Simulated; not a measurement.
# IrRb2F6, a composed functional: a self-consistent calculation at fixed positions

Program: an electronic-structure code (development build), plane waves with its own PAW datasets. The cell matches entry 2216659 of the Crystallography Open Database, at 0.987 times its volume per atom.

## Input

Lengths are in Å, energies in eV and positions fractional. Keys for the starting density, mixing and convergence are left out.

```yaml
crystal:
  lattice:
    - [2.973042, 5.14946, 0.0]
    - [-2.973042, 5.14946, 0.0]
    - [0.0, 0.0, 4.773257]
  atoms:
    - { symbol: Ir, position: [0.0, 0.0, 0.5] }
    - { symbol: Rb, position: [0.6667, 0.6666, 0.20338] }
    - { symbol: Rb, position: [0.3333, 0.3334, 0.79662] }
    - { symbol: F, position: [0.15652, 0.15648, 0.2798] }
    - { symbol: F, position: [0.687, 0.15652, 0.2798] }
    - { symbol: F, position: [0.15648, 0.687, 0.2798] }
    - { symbol: F, position: [0.313, 0.84352, 0.7202] }
    - { symbol: F, position: [0.84352, 0.84348, 0.7202] }
    - { symbol: F, position: [0.84348, 0.313, 0.7202] }
kpoints:
  mp_grid: { grid: [4, 4, 4], shift: [0.0, 0.0, 0.0] }
magnetization:
  spin_polarized: false
scf:
  occupations: { method: cold, width: 0.1043 }
  lower_state_search: "off"
hamiltonian:
  pseudopotentials: { kind: paw }
  xc:
    exchange: { pbe: { weight: 1.0, kappa: 0.591, mu: 0.1267 } }
    correlation: lda
basis:
  ecutwfc: 420
```

## Result

- Free energy: -23231.9433 eV per cell, -2581.3270 eV per atom (its zero depends on the PAW datasets)
- Energy extrapolated to zero smearing: -23231.9453 eV per cell
- Valence electrons: 77
- k-points at the start of the run: 24
- Spin: not polarised

Electrons near each atom are the smooth valence density's integral over a sphere (radii in Å: Ir 1.40, Rb 1.40, F 0.96). The spheres may overlap, only waves up to 11 Å⁻¹ are summed, and the values aren't ionic charges.

| Atom | Electrons |
|---|---|
| Ir 1 | 16.72 |
| Rb 2 | 7.46 |
| Rb 3 | 7.46 |
| F 4 | 6.73 |
| F 5 | 6.73 |
| F 6 | 6.73 |
| F 7 | 6.73 |
| F 8 | 6.73 |
| F 9 | 6.73 |

Long-wave Fourier components of the smooth valence density, as its integral over the cell times exp(-iG·r), in electrons:

| h k l | d, Å | Re | Im |
|---|---|---|---|
| 1 0 0 | 5.149 | 16.4 | 0.00 |
| 1 1 0 | 5.149 | 16.4 | 0.00 |
| 0 1 0 | 5.149 | 16.4 | 0.00 |
| 0 0 1 | 4.773 | -16.7 | 0.00 |
| 1 0 1 | 3.501 | -14.3 | 0.00 |
| 1 0 -1 | 3.501 | -13.7 | 0.00 |
| 1 1 1 | 3.501 | -13.7 | 0.00 |
| 1 1 -1 | 3.501 | -14.3 | 0.00 |
| 0 1 1 | 3.501 | -14.3 | 0.00 |
| 0 1 -1 | 3.501 | -13.7 | 0.00 |
| 2 1 0 | 2.973 | 7.38 | 0.01 |
| 1 -1 0 | 2.973 | 7.38 | -0.01 |
| 1 2 0 | 2.973 | 7.38 | -0.01 |
| 2 0 0 | 2.575 | -9.72 | 0.00 |

This state isn't known to be the ground state.
